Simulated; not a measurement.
# H4S8Ag2, r2SCAN: a self-consistent calculation at fixed positions

Program: an electronic-structure code (development build), plane waves with its own PAW datasets. The cell is a known structure type with other elements put in, at an estimated volume. It was generated, and needn't be a real material.

## Input

Lengths are in Å, energies in eV and positions fractional. Keys for the starting density, mixing and convergence are left out.

```yaml
crystal:
  lattice:
    - [0.0, 4.904367, 4.904367]
    - [4.904367, 0.0, 4.904367]
    - [4.904367, 4.904367, 0.0]
  atoms:
    - { symbol: H, position: [0.625, 0.625, 0.625] }
    - { symbol: H, position: [0.125, 0.625, 0.625] }
    - { symbol: H, position: [0.625, 0.625, 0.125] }
    - { symbol: H, position: [0.625, 0.125, 0.625] }
    - { symbol: S, position: [0.3893, 0.3893, 0.3893] }
    - { symbol: S, position: [0.4179, 0.8607, 0.8607] }
    - { symbol: S, position: [0.3893, 0.3893, 0.8321] }
    - { symbol: S, position: [0.8607, 0.4179, 0.8607] }
    - { symbol: S, position: [0.8321, 0.3893, 0.3893] }
    - { symbol: S, position: [0.8607, 0.8607, 0.8607] }
    - { symbol: S, position: [0.3893, 0.8321, 0.3893] }
    - { symbol: S, position: [0.8607, 0.8607, 0.4179] }
    - { symbol: Ag, position: [0.0, 0.0, 0.0] }
    - { symbol: Ag, position: [0.25, 0.25, 0.25] }
kpoints:
  mp_grid: { grid: [3, 3, 3], shift: [0.0, 0.0, 0.0] }
magnetization:
  spin_polarized: false
scf:
  occupations: { method: cold, width: 0.0229 }
  lower_state_search: "off"
hamiltonian:
  pseudopotentials: { kind: paw }
  xc: r2scan
basis:
  ecutwfc: 500
```

## Result

- Free energy: -22501.8221 eV per cell, -1607.2730 eV per atom (its zero depends on the PAW datasets)
- Energy extrapolated to zero smearing: -22501.8219 eV per cell
- Valence electrons: 90
- k-points at the start of the run: 4
- Spin: not polarised

Electrons near each atom are the smooth valence density's integral over a sphere (radii in Å: H 0.66, S 1.32, Ag 1.40). The spheres may overlap, only waves up to 11 Å⁻¹ are summed, and the values aren't ionic charges.

| Atom | Electrons |
|---|---|
| H 1 | 0.38 |
| H 2 | 0.38 |
| H 3 | 0.38 |
| H 4 | 0.38 |
| S 5 | 5.01 |
| S 6 | 5.01 |
| S 7 | 5.01 |
| S 8 | 5.01 |
| S 9 | 5.01 |
| S 10 | 5.01 |
| S 11 | 5.01 |
| S 12 | 5.01 |
| Ag 13 | 18.25 |
| Ag 14 | 18.25 |

Long-wave Fourier components of the smooth valence density, as its integral over the cell times exp(-iG·r), in electrons:

| h k l | d, Å | Re | Im |
|---|---|---|---|
| 0 0 1 | 5.663 | 11.9 | -11.9 |
| 0 1 0 | 5.663 | 11.9 | -11.9 |
| 1 0 0 | 5.663 | 11.9 | -11.9 |
| 1 1 1 | 5.663 | 11.9 | 11.9 |
| 1 2 1 | 3.468 | 28.1 | 0.00 |
| 2 1 1 | 3.468 | 28.1 | 0.00 |
| 0 1 -1 | 3.468 | 28.1 | 0.00 |
| 1 0 -1 | 3.468 | 28.1 | 0.00 |
| 1 1 2 | 3.468 | 28.1 | 0.00 |
| 1 -1 0 | 3.468 | 28.1 | 0.00 |
| 0 1 2 | 2.957 | 12.5 | 12.5 |
| 0 2 1 | 2.957 | 12.5 | 12.5 |
| 1 0 2 | 2.957 | 12.5 | 12.5 |
| 1 1 -1 | 2.957 | 12.5 | -12.5 |

This state isn't known to be the ground state.
